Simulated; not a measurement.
# Er4In2, r2SCAN: a self-consistent calculation at fixed positions

Program: an electronic-structure code (development build), plane waves with its own PAW datasets. The cell matches entry 1524048 of the Crystallography Open Database, at 0.991 times its volume per atom.

## Input

Lengths are in Å, energies in eV and positions fractional. Keys for the starting density, mixing and convergence are left out.

```yaml
crystal:
  lattice:
    - [2.639194, 4.571214, 0.0]
    - [-2.639194, 4.571214, 0.0]
    - [0.0, 0.0, 6.559357]
  atoms:
    - { symbol: Er, position: [0.0, 0.0, 0.0] }
    - { symbol: Er, position: [0.0, 0.0, 0.5] }
    - { symbol: Er, position: [0.3333, 0.3334, 0.75] }
    - { symbol: Er, position: [0.6666, 0.6667, 0.25] }
    - { symbol: In, position: [0.3333, 0.3334, 0.25] }
    - { symbol: In, position: [0.6666, 0.6667, 0.75] }
kpoints:
  mp_grid: { grid: [4, 4, 3], shift: [0.0, 0.0, 0.0] }
magnetization:
  spin_polarized: false
scf:
  occupations: { method: fermi_dirac }
hamiltonian:
  pseudopotentials: { kind: paw }
  xc: r2scan
basis:
  ecutwfc: 500
```

## Result

- Free energy: -59613.3140 eV per cell, -9935.5523 eV per atom (its zero depends on the PAW datasets)
- Energy extrapolated to zero smearing: -59612.5840 eV per cell
- Valence electrons: 114
- k-points at the start of the run: 26 (the crystal's symmetry wasn't imposed)
- Spin: not polarised

Electrons near each atom are the smooth valence density's integral over a sphere (radii in Å: Er 1.40, In 1.40). The spheres may overlap, only waves up to 11 Å⁻¹ are summed, and the values aren't ionic charges.

| Atom | Electrons |
|---|---|
| Er 1 | 19.99 |
| Er 2 | 19.99 |
| Er 3 | 20.01 |
| Er 4 | 20.01 |
| In 5 | 11.64 |
| In 6 | 11.64 |

Long-wave Fourier components of the smooth valence density, as its integral over the cell times exp(-iG·r), in electrons:

| h k l | d, Å | Re | Im |
|---|---|---|---|
| 0 1 0 | 4.571 | 7.73 | 0.01 |
| 1 0 0 | 4.571 | 7.73 | -0.01 |
| 1 1 0 | 4.571 | 7.75 | 0.00 |
| 0 1 1 | 3.750 | 12.8 | 0.00 |
| 0 1 -1 | 3.750 | -12.8 | 0.00 |
| 1 0 1 | 3.750 | 12.8 | 0.00 |
| 1 0 -1 | 3.750 | -12.8 | 0.00 |
| 1 1 1 | 3.750 | -12.8 | 0.00 |
| 1 1 -1 | 3.750 | 12.8 | 0.00 |
| 0 0 2 | 3.280 | -16.4 | 0.00 |
| 0 1 2 | 2.665 | 46.8 | -0.01 |
| 0 1 -2 | 2.665 | 46.8 | -0.01 |
| 1 0 2 | 2.665 | 46.8 | 0.01 |
| 1 0 -2 | 2.665 | 46.8 | 0.01 |

This state isn't known to be the ground state.
